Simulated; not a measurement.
# Sr8Ag16I, PBE: a self-consistent calculation at fixed positions

Program: an electronic-structure code (development build), plane waves with its own PAW datasets. The cell is a crystal's, with a point defect. It was generated, and needn't be a real material.

## Input

Lengths are in Å, energies in eV and positions fractional. Keys for the starting density, mixing and convergence are left out.

```yaml
crystal:
  lattice:
    - [-0.091892, -0.120917, 8.912445]
    - [5.155438, -7.836633, 0.059255]
    - [5.111503, 7.809184, -0.166394]
  atoms:
    - { symbol: Sr, position: [0.047426, 0.372952, 0.624862] }
    - { symbol: Sr, position: [0.04065, 0.870514, 0.118283] }
    - { symbol: Sr, position: [0.54861, 0.370311, 0.118394] }
    - { symbol: Sr, position: [0.564398, 0.864232, 0.625171] }
    - { symbol: Sr, position: [0.455524, 0.124183, 0.3742] }
    - { symbol: Sr, position: [0.450248, 0.610689, 0.860302] }
    - { symbol: Sr, position: [0.951229, 0.134717, 0.876832] }
    - { symbol: Sr, position: [0.949349, 0.630846, 0.37945] }
    - { symbol: Ag, position: [0.344986, 0.22622, 0.789553] }
    - { symbol: Ag, position: [0.328577, 0.732826, 0.277089] }
    - { symbol: Ag, position: [0.838283, 0.228363, 0.268957] }
    - { symbol: Ag, position: [0.841271, 0.715732, 0.764454] }
    - { symbol: Ag, position: [0.344661, 0.028019, 0.983578] }
    - { symbol: Ag, position: [0.335375, 0.526037, 0.462401] }
    - { symbol: Ag, position: [0.834082, 0.018176, 0.470514] }
    - { symbol: Ag, position: [0.837048, 0.517791, 0.964624] }
    - { symbol: Ag, position: [0.165072, 0.281053, 0.227949] }
    - { symbol: Ag, position: [0.159685, 0.77618, 0.732848] }
    - { symbol: Ag, position: [0.657627, 0.268124, 0.722526] }
    - { symbol: Ag, position: [0.655753, 0.770692, 0.223701] }
    - { symbol: Ag, position: [0.169079, 0.480137, 0.026982] }
    - { symbol: Ag, position: [0.157073, 0.993085, 0.535811] }
    - { symbol: Ag, position: [0.670009, 0.471624, 0.524855] }
    - { symbol: Ag, position: [0.661686, 0.972219, 0.027873] }
    - { symbol: I, position: [0.850466, 0.889242, 0.62268] }
kpoints:
  mp_grid: { grid: [2, 2, 2], shift: [0.0, 0.5, 0.0] }
magnetization:
  spin_polarized: false
scf:
  occupations: { method: fermi_dirac }
  lower_state_search: "off"
hamiltonian:
  pseudopotentials: { kind: paw }
  xc: pbe
total_charge: 2
basis:
  ecutwfc: 420
```

## Result

- Free energy: -157336.3430 eV per cell, -6293.4537 eV per atom (its zero depends on the PAW datasets)
- Energy extrapolated to zero smearing: -157336.1955 eV per cell
- Valence electrons: 399
- k-points at the start of the run: 4
- Spin: not polarised

Electrons near each atom are the smooth valence density's integral over a sphere (radii in Å: Sr 1.40, Ag 1.40, I 1.40). The spheres may overlap, only waves up to 11 Å⁻¹ are summed, and the values aren't ionic charges.

| Atom | Electrons |
|---|---|
| Sr 1 | 7.93 |
| Sr 2 | 7.93 |
| Sr 3 | 7.93 |
| Sr 4 | 8.14 |
| Sr 5 | 7.93 |
| Sr 6 | 7.93 |
| Sr 7 | 8.07 |
| Sr 8 | 8.05 |
| Ag 9 | 17.93 |
| Ag 10 | 17.92 |
| Ag 11 | 17.92 |
| Ag 12 | 18.12 |
| Ag 13 | 17.92 |
| Ag 14 | 17.92 |
| Ag 15 | 18.35 |
| Ag 16 | 17.92 |
| Ag 17 | 17.93 |
| Ag 18 | 17.93 |
| Ag 19 | 17.94 |
| Ag 20 | 17.93 |
| Ag 21 | 17.92 |
| Ag 22 | 17.93 |
| Ag 23 | 17.93 |
| Ag 24 | 17.92 |
| I 25 | 15.82 |

Long-wave Fourier components of the smooth valence density, as its integral over the cell times exp(-iG·r), in electrons:

| h k l | d, Å | Re | Im |
|---|---|---|---|
| 1 0 0 | 8.908 | 8.88 | 14.2 |
| 0 1 0 | 8.605 | 10.2 | 7.81 |
| 0 0 1 | 8.559 | -9.69 | 10.8 |
| 0 1 -1 | 7.821 | -2.01 | -16.5 |
| 1 0 -1 | 6.275 | 1.83 | -20.2 |
| 1 -1 0 | 6.196 | 13.2 | 2.39 |
| 1 1 0 | 6.183 | -3.47 | 17.5 |
| 1 0 1 | 6.073 | -20.4 | -4.24 |
| 1 1 -1 | 5.961 | -39.7 | -7.77 |
| 1 -1 1 | 5.797 | 40.6 | 7.38 |
| 0 1 1 | 5.133 | -13.2 | -2.23 |
| 0 2 -1 | 4.660 | 2.33 | -8.93 |
| 0 1 -2 | 4.637 | -7.45 | 13.4 |
| 1 -1 -1 | 4.488 | -93.6 | -13.6 |

This state isn't known to be the ground state.
